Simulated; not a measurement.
# NdK2, a composed functional: a self-consistent calculation at fixed positions

Program: an electronic-structure code (development build), plane waves with its own PAW datasets. The cell is a known structure type with other elements put in, at an estimated volume. It was generated, and needn't be a real material.

## Input

Lengths are in Å, energies in eV and positions fractional. Keys for the starting density, mixing and convergence are left out.

```yaml
crystal:
  lattice:
    - [5.57621, 0.0, 0.0]
    - [-2.788105, 4.829144, 0.0]
    - [0.0, 0.0, 8.220514]
  atoms:
    - { symbol: Nd, position: [0.0, 0.0, 0.0] }
    - { symbol: K, position: [0.3333, 0.6667, 0.5] }
    - { symbol: K, position: [0.6666, 0.3333, 0.5] }
kpoints:
  mp_grid: { grid: [2, 2, 1], shift: [0, 0, 0] }
magnetization:
  spin_polarized: false
scf:
  occupations: { method: fermi_dirac, width: 0.1248 }
hamiltonian:
  pseudopotentials: { kind: paw }
  xc:
    exchange: pbe
    correlation: pbe
    exx: [{ coeff: 0.331, omega: 0.9 }, { coeff: 0.032 }]
basis:
  ecutwfc: 420
```

## Result

The hybrid ran on the mesh above. Its free energy and density were then corrected to a 4×4×3 mesh, by adding the change that a PBE run showed between the two meshes.

- Free energy: -10405.6575 eV per cell, -3468.5525 eV per atom (its zero depends on the PAW datasets)
- Valence electrons: 32
- Spin: not polarised

Electrons near each atom are the smooth valence density's integral over a sphere (radii in Å: Nd 1.40, K 1.40). The spheres may overlap, only waves up to 11 Å⁻¹ are summed, and the values aren't ionic charges.

| Atom | Electrons |
|---|---|
| Nd 1 | 11.42 |
| K 2 | 7.83 |
| K 3 | 7.83 |

Long-wave Fourier components of the smooth valence density, as its integral over the cell times exp(-iG·r), in electrons:

| h k l | d, Å | Re | Im |
|---|---|---|---|
| 0 0 1 | 8.220 | -3.80 | 0.00 |
| 0 1 0 | 4.829 | 3.11 | 0.00 |
| 1 0 0 | 4.829 | 3.11 | 0.00 |
| 1 -1 0 | 4.829 | 3.11 | 0.00 |
| 0 1 1 | 4.164 | 15.1 | 0.00 |
| 0 1 -1 | 4.164 | 15.1 | 0.00 |
| 1 0 1 | 4.164 | 15.1 | 0.00 |
| 1 0 -1 | 4.164 | 15.1 | 0.00 |
| 1 -1 1 | 4.164 | 15.1 | 0.00 |
| 1 -1 -1 | 4.164 | 15.1 | 0.00 |
| 0 0 2 | 4.110 | 21.2 | 0.00 |
| 0 1 2 | 3.130 | 1.81 | 0.00 |
| 0 1 -2 | 3.130 | 1.82 | 0.00 |
| 1 0 2 | 3.130 | 1.83 | 0.00 |

A later search on this cell and these settings reached a lower state, so the state above isn't the ground state.
